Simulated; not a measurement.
# Tl6Tb2, PBE: a self-consistent calculation at fixed positions

Program: an electronic-structure code (development build), plane waves with its own PAW datasets. The cell matches entry 2310452 of the Crystallography Open Database, at 0.967 times its volume per atom.

## Input

Lengths are in Å, energies in eV and positions fractional. Keys for the starting density, mixing and convergence are left out.

```yaml
crystal:
  lattice:
    - [4.62710999, 0.0, 4.62710999]
    - [0.0, 4.62710999, 0.0]
    - [4.62710999, 0.0, -4.62710999]
  atoms:
    - { symbol: Tl, position: [0.25, 0.5, 0.75] }
    - { symbol: Tl, position: [0.75, 0.5, 0.25] }
    - { symbol: Tl, position: [0.0, 0.0, 0.5] }
    - { symbol: Tl, position: [0.5, 0.0, 0.0] }
    - { symbol: Tl, position: [0.25, 0.5, 0.25] }
    - { symbol: Tl, position: [0.75, 0.5, 0.75] }
    - { symbol: Tb, position: [0.0, 0.0, 0.0], spin: 6.0 }
    - { symbol: Tb, position: [0.5, 0.0, 0.5], spin: -6.0 }
kpoints:
  mp_grid: { grid: [3, 4, 3], shift: [0.0, 0.0, 0.0] }
magnetization:
  spin_polarized: true
scf:
  occupations: { method: methfessel_paxton, width: 0.0252 }
hamiltonian:
  pseudopotentials: { kind: paw }
  xc: pbe
basis:
  ecutwfc: 420
```

## Result

- Free energy: -88553.9008 eV per cell, -11069.2376 eV per atom (its zero depends on the PAW datasets)
- Energy extrapolated to zero smearing: -88553.9007 eV per cell
- Valence electrons: 116
- k-points at the start of the run: 19 (the crystal's symmetry wasn't imposed)
- Spin: collinear
- Total spin moment of the cell: about 0.0 μB

Electrons near each atom are the smooth valence density's integral over a sphere (radii in Å: Tl 1.40, Tb 1.40). The spheres may overlap, only waves up to 11 Å⁻¹ are summed, and the values aren't ionic charges. The spin moments are the program's own, from other spheres that don't overlap.

| Atom | Electrons | Spin moment, μB |
|---|---|---|
| Tl 1 | 11.38 | 0.00 |
| Tl 2 | 11.38 | 0.00 |
| Tl 3 | 11.38 | 0.00 |
| Tl 4 | 11.38 | 0.00 |
| Tl 5 | 11.38 | 0.00 |
| Tl 6 | 11.38 | 0.00 |
| Tb 7 | 16.77 | 5.83 |
| Tb 8 | 16.77 | -5.83 |

Long-wave Fourier components of the smooth valence density, as its integral over the cell times exp(-iG·r), in electrons:

| h k l | d, Å | Re | Im |
|---|---|---|---|
| 0 1 0 | 4.627 | 10.3 | 0.00 |
| 1 0 1 | 4.627 | 10.4 | 0.00 |
| 1 0 -1 | 4.627 | 10.4 | 0.00 |
| 0 0 2 | 3.272 | 9.32 | 0.00 |
| 1 1 1 | 3.272 | 9.33 | 0.00 |
| 1 1 -1 | 3.272 | 9.33 | 0.00 |
| 1 -1 1 | 3.272 | 9.33 | 0.00 |
| 1 -1 -1 | 3.272 | 9.33 | 0.00 |
| 2 0 0 | 3.272 | 9.32 | 0.00 |
| 0 1 2 | 2.671 | 56.9 | 0.00 |
| 0 1 -2 | 2.671 | 56.9 | 0.00 |
| 2 1 0 | 2.671 | 56.9 | 0.00 |
| 2 -1 0 | 2.671 | 56.9 | 0.00 |
| 0 2 0 | 2.314 | 47.4 | 0.00 |

This state isn't known to be the ground state. An open f shell has many self-consistent states, and a run often ends in a higher one.
